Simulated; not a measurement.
# HgGeCu2S4, PBE: a self-consistent calculation at fixed positions

Program: an electronic-structure code (development build), plane waves with its own PAW datasets. The cell is a known structure type with other elements put in, then strained and with its atoms displaced. It was generated, and needn't be a real material.

## Input

Lengths are in Å, energies in eV and positions fractional. Keys for the starting density, mixing and convergence are left out.

```yaml
crystal:
  lattice:
    - [0.012514, 5.0861, 0.036074]
    - [5.731871, 0.012514, 0.048478]
    - [2.825016, 2.514201, -5.371018]
  atoms:
    - { symbol: Hg, position: [0.042109, 0.973525, 0.984314] }
    - { symbol: Ge, position: [0.51961, 0.469466, 0.004349] }
    - { symbol: Cu, position: [0.261474, 0.766878, 0.490108] }
    - { symbol: Cu, position: [0.771938, 0.249954, 0.474689] }
    - { symbol: S, position: [0.62155, 0.594612, 0.249753] }
    - { symbol: S, position: [0.329658, 0.872784, 0.718209] }
    - { symbol: S, position: [0.091566, 0.122776, 0.271845] }
    - { symbol: S, position: [0.851875, 0.417988, 0.759354] }
kpoints:
  mp_grid: { grid: [4, 4, 4], shift: [0.5, 0.0, 0.0] }
magnetization:
  spin_polarized: false
scf:
  occupations: { method: fermi_dirac }
  lower_state_search: "off"
hamiltonian:
  pseudopotentials: { kind: paw }
  xc: pbe
basis:
  ecutwfc: 420
```

## Result

- Free energy: -34966.3479 eV per cell, -4370.7935 eV per atom (its zero depends on the PAW datasets)
- Energy extrapolated to zero smearing: -34966.3440 eV per cell
- Valence electrons: 96
- k-points at the start of the run: 32
- Spin: not polarised

Electrons near each atom are the smooth valence density's integral over a sphere (radii in Å: Hg 1.40, Ge 1.40, Cu 1.40, S 1.32). The spheres may overlap, only waves up to 11 Å⁻¹ are summed, and the values aren't ionic charges.

| Atom | Electrons |
|---|---|
| Hg 1 | 18.94 |
| Ge 2 | 13.32 |
| Cu 3 | 18.98 |
| Cu 4 | 18.81 |
| S 5 | 5.48 |
| S 6 | 5.89 |
| S 7 | 5.60 |
| S 8 | 5.63 |

Long-wave Fourier components of the smooth valence density, as its integral over the cell times exp(-iG·r), in electrons:

| h k l | d, Å | Re | Im |
|---|---|---|---|
| 0 0 1 | 5.412 | -6.64 | -2.48 |
| 0 1 0 | 5.101 | 5.29 | 0.80 |
| 0 1 1 | 5.030 | -2.03 | 1.58 |
| 1 0 0 | 4.627 | 6.12 | -2.60 |
| 1 0 1 | 4.579 | 5.91 | 0.39 |
| 1 1 1 | 3.812 | -6.79 | 1.93 |
| 1 -1 0 | 3.796 | -7.92 | -10.1 |
| 1 1 0 | 3.149 | 53.7 | -16.4 |
| 1 -1 1 | 3.109 | 52.8 | -16.3 |
| 1 -1 -1 | 3.106 | 47.3 | -3.41 |
| 1 1 2 | 3.086 | 50.1 | 13.5 |
| 0 1 -1 | 3.077 | 3.23 | -1.25 |
| 0 1 2 | 3.030 | 9.08 | 3.22 |
| 1 0 -1 | 2.962 | -0.66 | -2.21 |

This state isn't known to be the ground state.
